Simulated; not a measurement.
# F8Sc2Li2, r2SCAN: a self-consistent calculation at fixed positions

Program: an electronic-structure code (development build), plane waves with its own PAW datasets. The cell matches entry 1535796 of the Crystallography Open Database, at 0.975 times its volume per atom.

## Input

Lengths are in Å, energies in eV and positions fractional. Keys for the starting density, mixing and convergence are left out.

```yaml
crystal:
  lattice:
    - [-2.46943441, 2.46943441, 4.99529208]
    - [2.46943441, -2.46943441, 4.99529208]
    - [2.46943441, 2.46943441, -4.99529208]
  atoms:
    - { symbol: F, position: [0.119, 0.3324, 0.3654] }
    - { symbol: F, position: [0.8324, 0.967, 0.2134] }
    - { symbol: F, position: [0.467, 0.7536, 0.1346] }
    - { symbol: F, position: [0.2536, 0.619, 0.2866] }
    - { symbol: F, position: [0.881, 0.6676, 0.6346] }
    - { symbol: F, position: [0.1676, 0.033, 0.7866] }
    - { symbol: F, position: [0.533, 0.2464, 0.8654] }
    - { symbol: F, position: [0.7464, 0.381, 0.7134] }
    - { symbol: Sc, position: [0.875, 0.625, 0.25] }
    - { symbol: Sc, position: [0.125, 0.375, 0.75] }
    - { symbol: Li, position: [0.375, 0.125, 0.25] }
    - { symbol: Li, position: [0.625, 0.875, 0.75] }
kpoints:
  mp_grid: { grid: [4, 4, 5], shift: [0.0, 0.0, 0.5] }
magnetization:
  spin_polarized: false
scf:
  occupations: { method: gaussian, width: 0.0191 }
  lower_state_search: "off"
hamiltonian:
  pseudopotentials: { kind: paw }
  xc: r2scan
basis:
  ecutwfc: 500
```

## Result

- Free energy: -11193.1478 eV per cell, -932.7623 eV per atom (its zero depends on the PAW datasets)
- Energy extrapolated to zero smearing: -11193.1478 eV per cell
- Valence electrons: 84
- k-points at the start of the run: 42
- Spin: not polarised

Electrons near each atom are the smooth valence density's integral over a sphere (radii in Å: F 0.96, Sc 1.40, Li 1.40). The spheres may overlap, only waves up to 11 Å⁻¹ are summed, and the values aren't ionic charges.

| Atom | Electrons |
|---|---|
| F 1 | 6.80 |
| F 2 | 6.80 |
| F 3 | 6.80 |
| F 4 | 6.80 |
| F 5 | 6.80 |
| F 6 | 6.80 |
| F 7 | 6.80 |
| F 8 | 6.80 |
| Sc 9 | 9.85 |
| Sc 10 | 9.85 |
| Li 11 | 4.09 |
| Li 12 | 4.09 |

Long-wave Fourier components of the smooth valence density, as its integral over the cell times exp(-iG·r), in electrons:

| h k l | d, Å | Re | Im |
|---|---|---|---|
| 0 1 0 | 4.427 | -11.0 | 0.00 |
| 0 1 -1 | 4.427 | -11.0 | 0.00 |
| 1 0 0 | 4.427 | 11.0 | 0.00 |
| 1 0 -1 | 4.427 | -11.0 | 0.00 |
| 0 2 -1 | 2.862 | 13.1 | 0.00 |
| 1 1 0 | 2.862 | -13.1 | 0.00 |
| 1 1 -2 | 2.862 | 13.1 | 0.00 |
| 2 0 -1 | 2.862 | -13.1 | 0.00 |
| 1 2 -2 | 2.761 | 5.00 | 0.00 |
| 1 2 -1 | 2.761 | -5.00 | 0.00 |
| 2 1 -2 | 2.761 | -5.00 | 0.00 |
| 2 1 -1 | 2.761 | -5.00 | 0.00 |
| 2 2 -2 | 2.498 | 4.63 | 0.00 |
| 1 -1 1 | 2.469 | 14.7 | 0.00 |

This state isn't known to be the ground state.
